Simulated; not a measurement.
# FeIn, a composed functional: a self-consistent calculation at fixed positions

Program: an electronic-structure code (development build), plane waves with its own PAW datasets. The cell is a known structure type with other elements put in, at an estimated volume. It was generated, and needn't be a real material.

## Input

Lengths are in Å, energies in eV and positions fractional. Keys for the starting density, mixing and convergence are left out.

```yaml
crystal:
  lattice:
    - [0.0, 2.8833, 2.8833]
    - [2.8833, 0.0, 2.8833]
    - [2.8833, 2.8833, 0.0]
  atoms:
    - { symbol: Fe, position: [0.0, 0.0, 0.0], spin: 4.0 }
    - { symbol: In, position: [0.25, 0.25, 0.25], spin: 0.0 }
kpoints:
  mp_grid: { grid: [3, 3, 3], shift: [0, 0, 0] }
magnetization:
  spin_polarized: true
scf:
  occupations: { method: fermi_dirac }
hamiltonian:
  pseudopotentials: { kind: paw }
  xc:
    exchange: pbe
    correlation: pbe
    exx: { coeff: 0.376, omega: 0.327 }
basis:
  ecutwfc: 420
```

## Result

The hybrid ran on the mesh above. Its free energy and density were then corrected to a 5×5×5 mesh, by adding the change that a PBE run showed between the two meshes.

- Free energy: -10080.2554 eV per cell, -5040.1277 eV per atom (its zero depends on the PAW datasets)
- Valence electrons: 29
- Spin: collinear
- Total spin moment of the cell: about 3.0 μB

Electrons near each atom are the smooth valence density's integral over a sphere (radii in Å: Fe 1.40, In 1.40). The spheres may overlap, only waves up to 11 Å⁻¹ are summed, and the values aren't ionic charges. The spin moments are the program's own, from other spheres that don't overlap.

| Atom | Electrons | Spin moment, μB |
|---|---|---|
| Fe 1 | 15.37 | 3.31 |
| In 2 | 11.69 | -0.03 |

Long-wave Fourier components of the smooth valence density, as its integral over the cell times exp(-iG·r), in electrons:

| h k l | d, Å | Re | Im |
|---|---|---|---|
| 0 0 1 | 3.329 | 12.0 | -8.20 |
| 0 1 0 | 3.329 | 12.0 | -8.18 |
| 1 0 0 | 3.329 | 12.0 | -8.18 |
| 1 1 1 | 3.329 | 12.0 | 8.20 |
| 0 1 1 | 2.883 | 3.81 | 0.00 |
| 1 0 1 | 2.883 | 3.81 | 0.00 |
| 1 1 0 | 2.883 | 3.84 | 0.03 |
| 0 1 -1 | 2.039 | 13.5 | 0.00 |
| 1 0 -1 | 2.039 | 13.5 | 0.00 |
| 1 1 2 | 2.039 | 13.5 | 0.00 |
| 1 -1 0 | 2.039 | 13.5 | 0.00 |
| 1 2 1 | 2.039 | 13.5 | 0.00 |
| 2 1 1 | 2.039 | 13.5 | 0.00 |
| 0 1 2 | 1.739 | 7.24 | 3.77 |

This state isn't known to be the ground state.
